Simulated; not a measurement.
# Sr2F2Bi2S4Ge, PBEsol: a self-consistent calculation at fixed positions

Program: an electronic-structure code (development build), plane waves with its own PAW datasets. The cell is a crystal's, with a point defect. It was generated, and needn't be a real material.

## Input

Lengths are in Å, energies in eV and positions fractional. Keys for the starting density, mixing and convergence are left out.

```yaml
crystal:
  lattice:
    - [4.217976, -0.004065, -0.001743]
    - [-0.004065, 4.226268, 0.00368]
    - [-0.005903, 0.012464, 14.290558]
  atoms:
    - { symbol: Sr, position: [0.258157, 0.24931, 0.105097] }
    - { symbol: Sr, position: [0.762632, 0.754932, 0.896022] }
    - { symbol: F, position: [0.765935, 0.258598, 0.99549] }
    - { symbol: F, position: [0.232415, 0.747629, 0.000114] }
    - { symbol: Bi, position: [0.274869, 0.27316, 0.62668] }
    - { symbol: Bi, position: [0.738524, 0.72607, 0.371937] }
    - { symbol: S, position: [0.252369, 0.246583, 0.38221] }
    - { symbol: S, position: [0.762776, 0.743466, 0.622367] }
    - { symbol: S, position: [0.243068, 0.249467, 0.807383] }
    - { symbol: S, position: [0.746926, 0.745072, 0.189828] }
    - { symbol: Ge, position: [0.290745, 0.79634, 0.747594] }
kpoints:
  mp_grid: { grid: [4, 4, 2], shift: [0.5, 0.5, 0.5] }
magnetization:
  spin_polarized: false
scf:
  occupations: { method: fermi_dirac }
  lower_state_search: "off"
hamiltonian:
  pseudopotentials: { kind: paw }
  xc: pbesol
basis:
  ecutwfc: 420
```

## Result

- Free energy: -40870.5863 eV per cell, -3715.5078 eV per atom (its zero depends on the PAW datasets)
- Energy extrapolated to zero smearing: -40870.5210 eV per cell
- Valence electrons: 102
- k-points at the start of the run: 16
- Spin: not polarised

Electrons near each atom are the smooth valence density's integral over a sphere (radii in Å: Sr 1.40, F 0.96, Bi 1.40, S 1.32, Ge 1.40). The spheres may overlap, only waves up to 11 Å⁻¹ are summed, and the values aren't ionic charges.

| Atom | Electrons |
|---|---|
| Sr 1 | 7.95 |
| Sr 2 | 8.05 |
| F 3 | 6.68 |
| F 4 | 6.68 |
| Bi 5 | 12.80 |
| Bi 6 | 12.59 |
| S 7 | 5.11 |
| S 8 | 5.16 |
| S 9 | 5.58 |
| S 10 | 5.24 |
| Ge 11 | 13.41 |

Long-wave Fourier components of the smooth valence density, as its integral over the cell times exp(-iG·r), in electrons:

| h k l | d, Å | Re | Im |
|---|---|---|---|
| 0 0 1 | 14.290 | 4.36 | 13.8 |
| 0 0 2 | 7.145 | -3.00 | -0.32 |
| 0 0 3 | 4.763 | 22.2 | -11.3 |
| 0 1 0 | 4.226 | -0.22 | 10.9 |
| 1 0 0 | 4.218 | -3.38 | -10.9 |
| 0 1 1 | 4.055 | 0.01 | 3.45 |
| 0 1 -1 | 4.051 | 3.55 | -3.12 |
| 1 0 -1 | 4.046 | -16.5 | 2.90 |
| 1 0 1 | 4.045 | 22.4 | -2.01 |
| 0 1 2 | 3.640 | -20.4 | -10.2 |
| 0 1 -2 | 3.635 | 13.9 | -10.8 |
| 1 0 -2 | 3.634 | 22.6 | 8.60 |
| 1 0 2 | 3.631 | -14.5 | 11.4 |
| 0 0 4 | 3.573 | -11.6 | 1.72 |

This state isn't known to be the ground state.
